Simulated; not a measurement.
# Rh4Eu2, r2SCAN +U: a self-consistent calculation at fixed positions

Program: an electronic-structure code (development build), plane waves with its own PAW datasets. The cell is a known structure type with other elements put in, at an estimated volume. It was generated, and needn't be a real material.

## Input

Lengths are in Å, energies in eV and positions fractional. Keys for the starting density, mixing and convergence are left out.

```yaml
crystal:
  lattice:
    - [0.0, 3.99894965, 3.99894965]
    - [3.99894965, 0.0, 3.99894965]
    - [3.99894965, 3.99894965, 0.0]
  atoms:
    - { symbol: Rh, position: [0.625, 0.625, 0.625], spin: 1.0 }
    - { symbol: Rh, position: [0.125, 0.625, 0.625], spin: 1.0 }
    - { symbol: Rh, position: [0.625, 0.625, 0.125], spin: 1.0 }
    - { symbol: Rh, position: [0.625, 0.125, 0.625], spin: 1.0 }
    - { symbol: Eu, position: [0.0, 0.0, 0.0], spin: 7.0 }
    - { symbol: Eu, position: [0.25, 0.25, 0.25], spin: 7.0 }
kpoints:
  mp_grid: { grid: [4, 4, 4], shift: [0.0, 0.0, 0.0] }
magnetization:
  spin_polarized: true
scf:
  occupations: { method: fermi_dirac }
hamiltonian:
  pseudopotentials: { kind: paw }
  xc: r2scan
  hubbard:
    projectors: all-electron-ortho-atomic
    sites:
      - { species: Eu, l: f, u_eff: 4.91 }
      - { species: Rh, l: d, u_eff: 2.3 }
basis:
  ecutwfc: 500
```

## Result

- Free energy: -43217.0146 eV per cell, -7202.8358 eV per atom (its zero depends on the PAW datasets)
- Energy extrapolated to zero smearing: -43216.9718 eV per cell
- Valence electrons: 102
- k-points at the start of the run: 8
- Spin: collinear
- Total spin moment of the cell: about 10.9 μB

Electrons near each atom are the smooth valence density's integral over a sphere (radii in Å: Rh 1.40, Eu 1.40). The spheres may overlap, only waves up to 11 Å⁻¹ are summed, and the values aren't ionic charges. The spin moments are the program's own, from other spheres that don't overlap.

| Atom | Electrons | Spin moment, μB |
|---|---|---|
| Rh 1 | 16.12 | -0.96 |
| Rh 2 | 16.12 | -0.96 |
| Rh 3 | 16.12 | -0.96 |
| Rh 4 | 16.12 | -0.96 |
| Eu 5 | 14.86 | 7.04 |
| Eu 6 | 14.86 | 7.04 |

Long-wave Fourier components of the smooth valence density, as its integral over the cell times exp(-iG·r), in electrons:

| h k l | d, Å | Re | Im |
|---|---|---|---|
| 0 0 1 | 4.618 | -6.70 | 6.70 |
| 0 1 0 | 4.618 | -6.70 | 6.70 |
| 1 0 0 | 4.618 | -6.70 | 6.70 |
| 1 1 1 | 4.618 | -6.70 | -6.70 |
| 0 1 -1 | 2.828 | 18.4 | 0.00 |
| 1 0 -1 | 2.828 | 18.4 | 0.00 |
| 1 1 2 | 2.828 | 18.4 | 0.00 |
| 1 2 1 | 2.828 | 18.4 | 0.00 |
| 1 -1 0 | 2.828 | 18.4 | 0.00 |
| 2 1 1 | 2.828 | 18.4 | 0.00 |
| 1 1 -1 | 2.412 | 20.1 | -20.1 |
| 1 2 0 | 2.412 | 20.1 | 20.1 |
| 2 1 0 | 2.412 | 20.1 | 20.1 |
| 2 2 1 | 2.412 | 20.1 | -20.1 |

This state isn't known to be the ground state.
